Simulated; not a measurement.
# Pt4Eu4Si4, PBE: a self-consistent calculation at fixed positions

Program: an electronic-structure code (development build), plane waves with its own PAW datasets. The cell is a known structure type with other elements put in, then strained and with its atoms displaced. It was generated, and needn't be a real material.

## Input

Lengths are in Å, energies in eV and positions fractional. Keys for the starting density, mixing and convergence are left out.

```yaml
crystal:
  lattice:
    - [6.679174, 0.009081, -0.014362]
    - [0.009081, 6.683015, 0.006332]
    - [-0.014362, 0.006332, 6.647999]
  atoms:
    - { symbol: Pt, position: [0.410279, 0.419838, 0.417833] }
    - { symbol: Pt, position: [0.080475, 0.580328, 0.911064] }
    - { symbol: Pt, position: [0.913838, 0.079578, 0.576947] }
    - { symbol: Pt, position: [0.587066, 0.910893, 0.078994] }
    - { symbol: Eu, position: [0.123286, 0.137697, 0.137644] }
    - { symbol: Eu, position: [0.365507, 0.863085, 0.637918] }
    - { symbol: Eu, position: [0.630591, 0.371227, 0.863938] }
    - { symbol: Eu, position: [0.867094, 0.626389, 0.372659] }
    - { symbol: Si, position: [0.833008, 0.834843, 0.837841] }
    - { symbol: Si, position: [0.672408, 0.16184, 0.330929] }
    - { symbol: Si, position: [0.324353, 0.666536, 0.172808] }
    - { symbol: Si, position: [0.169262, 0.3276, 0.667081] }
kpoints:
  mp_grid: { grid: [3, 3, 3], shift: [0.0, 0.0, 0.0] }
magnetization:
  spin_polarized: false
scf:
  occupations: { method: fermi_dirac }
  lower_state_search: "off"
hamiltonian:
  pseudopotentials: { kind: paw }
  xc: pbe
basis:
  ecutwfc: 420
```

## Result

- Free energy: -87685.9728 eV per cell, -7307.1644 eV per atom (its zero depends on the PAW datasets)
- Energy extrapolated to zero smearing: -87684.1698 eV per cell
- Valence electrons: 156
- k-points at the start of the run: 14
- Spin: not polarised

Electrons near each atom are the smooth valence density's integral over a sphere (radii in Å: Pt 1.40, Eu 1.40, Si 1.40). The spheres may overlap, only waves up to 11 Å⁻¹ are summed, and the values aren't ionic charges.

| Atom | Electrons |
|---|---|
| Pt 1 | 17.06 |
| Pt 2 | 17.06 |
| Pt 3 | 17.08 |
| Pt 4 | 17.06 |
| Eu 5 | 14.63 |
| Eu 6 | 14.63 |
| Eu 7 | 14.62 |
| Eu 8 | 14.63 |
| Si 9 | 3.52 |
| Si 10 | 3.45 |
| Si 11 | 3.44 |
| Si 12 | 3.48 |

Long-wave Fourier components of the smooth valence density, as its integral over the cell times exp(-iG·r), in electrons:

| h k l | d, Å | Re | Im |
|---|---|---|---|
| 0 1 0 | 6.683 | -1.56 | 0.63 |
| 1 0 0 | 6.679 | 1.33 | 0.59 |
| 0 0 1 | 6.648 | -1.01 | 0.84 |
| 1 1 0 | 4.731 | 0.16 | 3.35 |
| 1 0 -1 | 4.722 | -0.94 | -1.19 |
| 1 -1 0 | 4.718 | 0.76 | 6.23 |
| 0 1 1 | 4.718 | -1.15 | 3.28 |
| 0 1 -1 | 4.709 | 1.71 | 4.40 |
| 1 0 1 | 4.702 | -0.42 | 2.86 |
| 1 1 -1 | 3.857 | -19.0 | -20.4 |
| 1 -1 -1 | 3.855 | -20.6 | 21.8 |
| 1 1 1 | 3.851 | -20.4 | 18.6 |
| 1 -1 1 | 3.840 | -16.7 | -20.6 |
| 0 2 0 | 3.341 | 17.6 | 0.61 |

This state isn't known to be the ground state.
